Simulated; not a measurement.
# Sn5Zn4, PBE: a self-consistent calculation at fixed positions

Program: an electronic-structure code (development build), plane waves with its own PAW datasets. The system is an isolated atom, molecule or cluster in a periodic box.

## Input

Lengths are in Å, energies in eV and positions fractional. Keys for the starting density, mixing and convergence are left out.

```yaml
crystal:
  lattice:
    - [15.373575, 0.0, 0.0]
    - [0.0, 15.373575, 0.0]
    - [0.0, 0.0, 15.373575]
  atoms:
    - { symbol: Sn, position: [0.35592021, 0.35592021, 0.5] }
    - { symbol: Zn, position: [0.35592021, 0.5, 0.420641221] }
    - { symbol: Sn, position: [0.35592021, 0.64407979, 0.5] }
    - { symbol: Zn, position: [0.5, 0.35592021, 0.579358779] }
    - { symbol: Sn, position: [0.64407979, 0.35592021, 0.5] }
    - { symbol: Zn, position: [0.5, 0.64407979, 0.579358779] }
    - { symbol: Zn, position: [0.64407979, 0.5, 0.420641221] }
    - { symbol: Sn, position: [0.5, 0.5, 0.5] }
    - { symbol: Sn, position: [0.64407979, 0.64407979, 0.5] }
kpoints:
  mp_grid: { grid: [1, 1, 1], shift: [0.0, 0.0, 0.0] }
magnetization:
  spin_polarized: false
scf:
  occupations: { method: fermi_dirac, width: 0.0178 }
  lower_state_search: "off"
hamiltonian:
  pseudopotentials: { kind: paw }
  xc: pbe
basis:
  ecutwfc: 420
```

## Result

- Free energy: -43387.3276 eV per cell, -4820.8142 eV per atom (its zero depends on the PAW datasets)
- Energy extrapolated to zero smearing: -43387.3028 eV per cell
- Valence electrons: 118
- k-points at the start of the run: 1
- Spin: not polarised

Electrons near each atom are the smooth valence density's integral over a sphere (radii in Å: Sn 1.40, Zn 1.40). The spheres may overlap, only waves up to 11 Å⁻¹ are summed, and the values aren't ionic charges.

| Atom | Electrons |
|---|---|
| Sn 1 | 12.20 |
| Zn 2 | 11.32 |
| Sn 3 | 12.20 |
| Zn 4 | 11.32 |
| Sn 5 | 12.20 |
| Zn 6 | 11.32 |
| Zn 7 | 11.32 |
| Sn 8 | 12.51 |
| Sn 9 | 12.20 |

Long-wave Fourier components of the smooth valence density, as its integral over the cell times exp(-iG·r), in electrons:

| h k l | d, Å | Re | Im |
|---|---|---|---|
| 0 0 1 | 15.374 | -110 | 0.00 |
| 0 1 0 | 15.374 | -85.5 | 0.00 |
| 1 0 0 | 15.374 | -85.5 | 0.00 |
| 0 1 1 | 10.871 | 79.1 | 4.26 |
| 0 1 -1 | 10.871 | 79.1 | -4.26 |
| 1 0 1 | 10.871 | 79.1 | -4.26 |
| 1 0 -1 | 10.871 | 79.1 | 4.26 |
| 1 1 0 | 10.871 | 62.2 | 0.00 |
| 1 -1 0 | 10.871 | 62.2 | 0.00 |
| 1 1 1 | 8.876 | -57.4 | 0.00 |
| 1 1 -1 | 8.876 | -57.4 | 0.00 |
| 1 -1 1 | 8.876 | -57.4 | 0.00 |
| 1 -1 -1 | 8.876 | -57.4 | 0.00 |
| 0 0 2 | 7.687 | 87.5 | 0.00 |

This state isn't known to be the ground state.
